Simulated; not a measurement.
# Ce2Ba2I7Se, PBE: a self-consistent calculation at fixed positions

Program: an electronic-structure code (development build), plane waves with its own PAW datasets. The cell is a crystal's, with a point defect. It was generated, and needn't be a real material.

## Input

Lengths are in Å, energies in eV and positions fractional. Keys for the starting density, mixing and convergence are left out.

```yaml
crystal:
  lattice:
    - [-1.784561, 0.033419, 8.293348]
    - [7.028456, 0.069473, 0.039675]
    - [2.692725, 7.151555, 4.210727]
  atoms:
    - { symbol: Ce, position: [0.979571, 0.758413, 0.009473] }
    - { symbol: Ce, position: [0.969849, 0.246751, 0.01085] }
    - { symbol: Ba, position: [0.649921, 0.887506, 0.729943] }
    - { symbol: Ba, position: [0.372691, 0.126167, 0.257759] }
    - { symbol: I, position: [0.211227, 0.515612, 0.12439] }
    - { symbol: I, position: [0.659558, 0.827672, 0.116139] }
    - { symbol: Se, position: [0.779842, 0.498523, 0.856802] }
    - { symbol: I, position: [0.347205, 0.152744, 0.863524] }
    - { symbol: I, position: [0.274344, 0.688017, 0.679233] }
    - { symbol: I, position: [0.042454, 0.110446, 0.672049] }
    - { symbol: I, position: [0.741394, 0.267346, 0.33619] }
    - { symbol: I, position: [0.935237, 0.834364, 0.347983] }
kpoints:
  mp_grid: { grid: [3, 3, 3], shift: [0.5, 0.5, 0.5] }
magnetization:
  spin_polarized: false
scf:
  occupations: { method: fermi_dirac }
  lower_state_search: "off"
hamiltonian:
  pseudopotentials: { kind: paw }
  xc: pbe
basis:
  ecutwfc: 420
```

## Result

- Free energy: -83125.4258 eV per cell, -6927.1188 eV per atom (its zero depends on the PAW datasets)
- Energy extrapolated to zero smearing: -83125.1486 eV per cell
- Valence electrons: 179
- k-points at the start of the run: 14
- Spin: not polarised

Electrons near each atom are the smooth valence density's integral over a sphere (radii in Å: Ce 1.40, Ba 1.40, I 1.40, Se 1.40). The spheres may overlap, only waves up to 11 Å⁻¹ are summed, and the values aren't ionic charges.

| Atom | Electrons |
|---|---|
| Ce 1 | 9.55 |
| Ce 2 | 9.49 |
| Ba 3 | 7.42 |
| Ba 4 | 7.34 |
| I 5 | 15.22 |
| I 6 | 15.30 |
| Se 7 | 15.00 |
| I 8 | 15.18 |
| I 9 | 15.19 |
| I 10 | 15.25 |
| I 11 | 15.28 |
| I 12 | 15.19 |

Long-wave Fourier components of the smooth valence density, as its integral over the cell times exp(-iG·r), in electrons:

| h k l | d, Å | Re | Im |
|---|---|---|---|
| 1 0 1 | 7.206 | 18.8 | -2.21 |
| 1 0 0 | 7.129 | 24.5 | 6.21 |
| 0 0 1 | 7.099 | 29.4 | 2.82 |
| 0 1 1 | 6.244 | -12.8 | 2.48 |
| 0 1 0 | 6.137 | 9.06 | 4.12 |
| 1 -1 0 | 5.927 | 3.46 | 1.14 |
| 1 1 1 | 4.832 | -1.92 | 0.95 |
| 1 -1 -1 | 4.573 | -2.46 | -2.65 |
| 1 -1 1 | 4.527 | 8.35 | 4.06 |
| 2 0 1 | 4.151 | -12.7 | -1.69 |
| 1 0 2 | 4.133 | -19.5 | 2.88 |
| 1 0 -1 | 4.090 | -20.6 | 1.26 |
| 1 1 2 | 4.037 | 0.53 | -0.81 |
| 1 1 0 | 3.953 | -4.86 | 4.36 |

This state isn't known to be the ground state.
